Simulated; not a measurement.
# S7Tl4Au2P2, PBE: a self-consistent calculation at fixed positions

Program: an electronic-structure code (development build), plane waves with its own PAW datasets. The cell is a crystal's, with a point defect. It was generated, and needn't be a real material.

## Input

Lengths are in Å, energies in eV and positions fractional. Keys for the starting density, mixing and convergence are left out.

```yaml
crystal:
  lattice:
    - [6.315726, 0.103679, -0.101798]
    - [0.10705, 6.523481, 0.068369]
    - [-0.746566, 0.084151, 9.020636]
  atoms:
    - { symbol: S, position: [0.095349, 0.998884, 0.763114] }
    - { symbol: S, position: [0.105712, 0.48783, 0.751534] }
    - { symbol: S, position: [0.913601, 0.033468, 0.230768] }
    - { symbol: Tl, position: [0.405777, 0.247793, 0.128633] }
    - { symbol: Tl, position: [0.570511, 0.756156, 0.846534] }
    - { symbol: S, position: [0.284421, 0.237607, 0.486827] }
    - { symbol: S, position: [0.687568, 0.751315, 0.499714] }
    - { symbol: Au, position: [0.02593, 0.460538, 0.005308] }
    - { symbol: Au, position: [0.014897, 0.007285, 0.986934] }
    - { symbol: P, position: [0.295972, 0.252817, 0.739422] }
    - { symbol: P, position: [0.723034, 0.774815, 0.270651] }
    - { symbol: Tl, position: [0.778905, 0.235435, 0.567736] }
    - { symbol: Tl, position: [0.215859, 0.71238, 0.480943] }
    - { symbol: S, position: [0.586151, 0.246015, 0.853085] }
    - { symbol: S, position: [0.405499, 0.777057, 0.134293] }
kpoints:
  mp_grid: { grid: [3, 3, 2], shift: [0.5, 0.5, 0.5] }
magnetization:
  spin_polarized: false
scf:
  occupations: { method: gaussian, width: 0.2753 }
  lower_state_search: "off"
hamiltonian:
  pseudopotentials: { kind: paw }
  xc: pbe
basis:
  ecutwfc: 420
```

## Result

- Free energy: -79902.4409 eV per cell, -5326.8294 eV per atom (its zero depends on the PAW datasets)
- Energy extrapolated to zero smearing: -79902.3857 eV per cell
- Valence electrons: 142
- k-points at the start of the run: 9
- Spin: not polarised

Electrons near each atom are the smooth valence density's integral over a sphere (radii in Å: S 1.32, Tl 1.40, Au 1.40, P 1.39). The spheres may overlap, only waves up to 11 Å⁻¹ are summed, and the values aren't ionic charges.

| Atom | Electrons |
|---|---|
| S 1 | 5.67 |
| S 2 | 5.64 |
| S 3 | 5.38 |
| Tl 4 | 11.20 |
| Tl 5 | 11.16 |
| S 6 | 5.19 |
| S 7 | 5.32 |
| Au 8 | 17.74 |
| Au 9 | 18.06 |
| P 10 | 5.52 |
| P 11 | 4.72 |
| Tl 12 | 11.20 |
| Tl 13 | 11.17 |
| S 14 | 5.46 |
| S 15 | 5.23 |

Long-wave Fourier components of the smooth valence density, as its integral over the cell times exp(-iG·r), in electrons:

| h k l | d, Å | Re | Im |
|---|---|---|---|
| 0 0 1 | 9.006 | 24.2 | 10.8 |
| 0 1 0 | 6.520 | 6.37 | -6.66 |
| 1 0 0 | 6.283 | 17.9 | -9.33 |
| 1 0 -1 | 5.410 | 18.3 | -7.80 |
| 0 1 1 | 5.336 | 5.76 | -9.42 |
| 0 1 -1 | 5.227 | 0.79 | -3.75 |
| 1 0 1 | 4.929 | 12.4 | -2.29 |
| 1 1 0 | 4.604 | 1.84 | 0.28 |
| 0 0 2 | 4.503 | 30.4 | -3.35 |
| 1 -1 0 | 4.448 | 3.23 | 12.1 |
| 1 1 -1 | 4.198 | -19.5 | -7.18 |
| 1 -1 -1 | 4.130 | 17.8 | 5.80 |
| 1 1 1 | 4.008 | -3.49 | -3.37 |
| 1 -1 1 | 3.860 | 8.09 | -1.82 |

This state isn't known to be the ground state.
